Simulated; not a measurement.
# Cl4S4Ge4, revPBE: a self-consistent calculation at fixed positions

Program: an electronic-structure code (development build), plane waves with its own PAW datasets. The cell is a known structure type with other elements put in, at an estimated volume. It was generated, and needn't be a real material.

## Input

Lengths are in Å, energies in eV and positions fractional. Keys for the starting density, mixing and convergence are left out.

```yaml
crystal:
  lattice:
    - [7.680631, 0.0, 0.0]
    - [0.0, 9.110066, 0.0]
    - [0.0, 0.0, 3.694742]
  atoms:
    - { symbol: Cl, position: [0.5132, 0.8232, 0.25] }
    - { symbol: Cl, position: [0.4868, 0.1768, 0.75] }
    - { symbol: Cl, position: [0.0132, 0.6768, 0.25] }
    - { symbol: Cl, position: [0.9868, 0.3232, 0.75] }
    - { symbol: S, position: [0.837, 0.0482, 0.25] }
    - { symbol: S, position: [0.163, 0.9518, 0.75] }
    - { symbol: S, position: [0.337, 0.4518, 0.25] }
    - { symbol: S, position: [0.663, 0.5482, 0.75] }
    - { symbol: Ge, position: [0.1231, 0.1321, 0.25] }
    - { symbol: Ge, position: [0.8769, 0.8679, 0.75] }
    - { symbol: Ge, position: [0.6231, 0.3679, 0.25] }
    - { symbol: Ge, position: [0.3769, 0.6321, 0.75] }
kpoints:
  mp_grid: { grid: [3, 2, 5], shift: [0.0, 0.5, 0.0] }
magnetization:
  spin_polarized: false
scf:
  occupations: { method: fermi_dirac }
  lower_state_search: "off"
hamiltonian:
  pseudopotentials: { kind: paw }
  xc: revpbe
basis:
  ecutwfc: 420
```

## Result

- Free energy: -25145.6242 eV per cell, -2095.4687 eV per atom (its zero depends on the PAW datasets)
- Energy extrapolated to zero smearing: -25145.4963 eV per cell
- Valence electrons: 108
- k-points at the start of the run: 6
- Spin: not polarised

Electrons near each atom are the smooth valence density's integral over a sphere (radii in Å: Cl 1.28, S 1.32, Ge 1.40). The spheres may overlap, only waves up to 11 Å⁻¹ are summed, and the values aren't ionic charges.

| Atom | Electrons |
|---|---|
| Cl 1 | 6.13 |
| Cl 2 | 6.13 |
| Cl 3 | 6.13 |
| Cl 4 | 6.13 |
| S 5 | 5.30 |
| S 6 | 5.30 |
| S 7 | 5.30 |
| S 8 | 5.30 |
| Ge 9 | 12.67 |
| Ge 10 | 12.67 |
| Ge 11 | 12.67 |
| Ge 12 | 12.67 |

Long-wave Fourier components of the smooth valence density, as its integral over the cell times exp(-iG·r), in electrons:

| h k l | d, Å | Re | Im |
|---|---|---|---|
| 1 1 0 | 5.872 | 22.9 | 0.00 |
| 1 -1 0 | 5.872 | 22.9 | 0.00 |
| 0 2 0 | 4.555 | -2.95 | 0.00 |
| 1 2 0 | 3.918 | -24.1 | 0.00 |
| 1 -2 0 | 3.918 | 24.1 | 0.00 |
| 2 0 0 | 3.840 | 12.8 | 0.00 |
| 2 1 0 | 3.539 | -24.6 | 0.00 |
| 2 -1 0 | 3.539 | 24.6 | 0.00 |
| 0 1 1 | 3.424 | -19.0 | 0.00 |
| 0 1 -1 | 3.424 | 19.0 | 0.00 |
| 1 1 1 | 3.127 | -8.86 | 0.00 |
| 1 1 -1 | 3.127 | 8.86 | 0.00 |
| 1 -1 1 | 3.127 | -8.86 | 0.00 |
| 1 -1 -1 | 3.127 | 8.86 | 0.00 |

This state isn't known to be the ground state.
